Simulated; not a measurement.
# H2Al2Sr, a composed functional: a self-consistent calculation at fixed positions

Program: an electronic-structure code (development build), plane waves with its own PAW datasets. The cell is a slab in vacuum. It was generated, and needn't be a real material.

## Input

Lengths are in Å, energies in eV and positions fractional. Keys for the starting density, mixing and convergence are left out.

```yaml
crystal:
  lattice:
    - [4.502068, 0.0, 0.0]
    - [-2.298493, 6.125879, 0.0]
    - [0.0, 0.0, 19.53644153]
  atoms:
    - { symbol: H, position: [0.589589, 0.728556, 0.56491565] }
    - { symbol: H, position: [0.680995, 0.884184, 0.43508435] }
    - { symbol: Al, position: [0.421693, 0.351965, 0.47593731] }
    - { symbol: Al, position: [0.866201, 0.236667, 0.5287686] }
    - { symbol: Sr, position: [0.148298, 0.805228, 0.50002011] }
kpoints:
  mp_grid: { grid: [4, 3, 1], shift: [0.5, 0.5, 0.0] }
magnetization:
  spin_polarized: false
scf:
  occupations: { method: fermi_dirac }
  lower_state_search: "off"
hamiltonian:
  pseudopotentials: { kind: paw }
  xc: { exchange: { rpbe: 0.15, rpw86: 0.85 }, correlation: pbe }
efield:
  axis: 3
  dipole_correction: true
  amplitude: -0.172
basis:
  ecutwfc: 420
```

## Result

- Free energy: -4701.3896 eV per cell, -940.2779 eV per atom (its zero depends on the PAW datasets)
- Energy extrapolated to zero smearing: -4701.3730 eV per cell
- Valence electrons: 18
- k-points at the start of the run: 6
- Spin: not polarised

Electrons near each atom are the smooth valence density's integral over a sphere (radii in Å: H 0.66, Al 1.40, Sr 1.40). The spheres may overlap, only waves up to 11 Å⁻¹ are summed, and the values aren't ionic charges.

| Atom | Electrons |
|---|---|
| H 1 | 0.58 |
| H 2 | 0.57 |
| Al 3 | 1.86 |
| Al 4 | 1.86 |
| Sr 5 | 7.96 |

Long-wave Fourier components of the smooth valence density, as its integral over the cell times exp(-iG·r), in electrons:

| h k l | d, Å | Re | Im |
|---|---|---|---|
| 0 0 1 | 19.536 | -17.2 | 0.12 |
| 0 0 2 | 9.768 | 15.2 | -0.19 |
| 0 0 3 | 6.512 | -12.4 | 0.21 |
| 0 1 0 | 6.126 | 2.25 | 5.39 |
| 0 1 1 | 5.845 | -2.21 | -5.44 |
| 0 1 -1 | 5.845 | -2.16 | -5.12 |
| 0 1 2 | 5.190 | 2.06 | 5.22 |
| 0 1 -2 | 5.190 | 1.97 | 4.68 |
| 0 0 4 | 4.884 | 9.51 | -0.18 |
| 0 1 3 | 4.462 | -1.83 | -4.78 |
| 0 1 -3 | 4.462 | -1.71 | -4.13 |
| 1 -1 0 | 4.236 | -2.24 | -3.11 |
| 1 0 0 | 4.215 | 2.19 | -3.23 |
| 1 -1 1 | 4.140 | 2.18 | 3.12 |

This state isn't known to be the ground state.
